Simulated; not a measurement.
# Pd4La4Mg2, r2SCAN: a self-consistent calculation at fixed positions

Program: an electronic-structure code (development build), plane waves with its own PAW datasets. The cell is a known structure type with other elements put in, at an estimated volume. It was generated, and needn't be a real material.

## Input

Lengths are in Å, energies in eV and positions fractional. Keys for the starting density, mixing and convergence are left out.

```yaml
crystal:
  lattice:
    - [8.05553639, 0.0, 0.0]
    - [0.0, 8.05553639, 0.0]
    - [0.0, 0.0, 4.03046296]
  atoms:
    - { symbol: Pd, position: [0.3805, 0.8805, 0.0] }
    - { symbol: Pd, position: [0.1195, 0.3805, 0.0] }
    - { symbol: Pd, position: [0.6195, 0.1195, 0.0] }
    - { symbol: Pd, position: [0.8805, 0.6195, 0.0] }
    - { symbol: La, position: [0.17368, 0.67368, 0.5] }
    - { symbol: La, position: [0.32632, 0.17368, 0.5] }
    - { symbol: La, position: [0.82632, 0.32632, 0.5] }
    - { symbol: La, position: [0.67368, 0.82632, 0.5] }
    - { symbol: Mg, position: [0.0, 0.0, 0.0] }
    - { symbol: Mg, position: [0.5, 0.5, 0.0] }
kpoints:
  mp_grid: { grid: [3, 3, 5], shift: [0.0, 0.0, 0.0] }
magnetization:
  spin_polarized: false
scf:
  occupations: { method: fermi_dirac }
  lower_state_search: "off"
hamiltonian:
  pseudopotentials: { kind: paw }
  xc: r2scan
basis:
  ecutwfc: 500
```

## Result

- Free energy: -56861.7998 eV per cell, -5686.1800 eV per atom (its zero depends on the PAW datasets)
- Energy extrapolated to zero smearing: -56861.6760 eV per cell
- Valence electrons: 136
- k-points at the start of the run: 9
- Spin: not polarised

Electrons near each atom are the smooth valence density's integral over a sphere (radii in Å: Pd 1.40, La 1.40, Mg 1.40). The spheres may overlap, only waves up to 11 Å⁻¹ are summed, and the values aren't ionic charges.

| Atom | Electrons |
|---|---|
| Pd 1 | 17.34 |
| Pd 2 | 17.34 |
| Pd 3 | 17.34 |
| Pd 4 | 17.34 |
| La 5 | 8.17 |
| La 6 | 8.17 |
| La 7 | 8.17 |
| La 8 | 8.17 |
| Mg 9 | 8.82 |
| Mg 10 | 8.82 |

Long-wave Fourier components of the smooth valence density, as its integral over the cell times exp(-iG·r), in electrons:

| h k l | d, Å | Re | Im |
|---|---|---|---|
| 1 1 0 | 5.696 | -23.0 | 0.00 |
| 1 -1 0 | 5.696 | -23.0 | 0.00 |
| 0 0 1 | 4.030 | 48.6 | 0.00 |
| 0 2 0 | 4.028 | 6.16 | 0.00 |
| 2 0 0 | 4.028 | 6.16 | 0.00 |
| 1 2 0 | 3.603 | 21.0 | 0.00 |
| 1 -2 0 | 3.603 | -21.0 | 0.00 |
| 2 1 0 | 3.603 | -21.0 | 0.00 |
| 2 -1 0 | 3.603 | 21.0 | 0.00 |
| 1 1 1 | 3.290 | -8.14 | 0.00 |
| 1 1 -1 | 3.290 | -8.14 | 0.00 |
| 1 -1 1 | 3.290 | -8.14 | 0.00 |
| 1 -1 -1 | 3.290 | -8.14 | 0.00 |
| 0 2 1 | 2.849 | 25.1 | 0.00 |

This state isn't known to be the ground state.
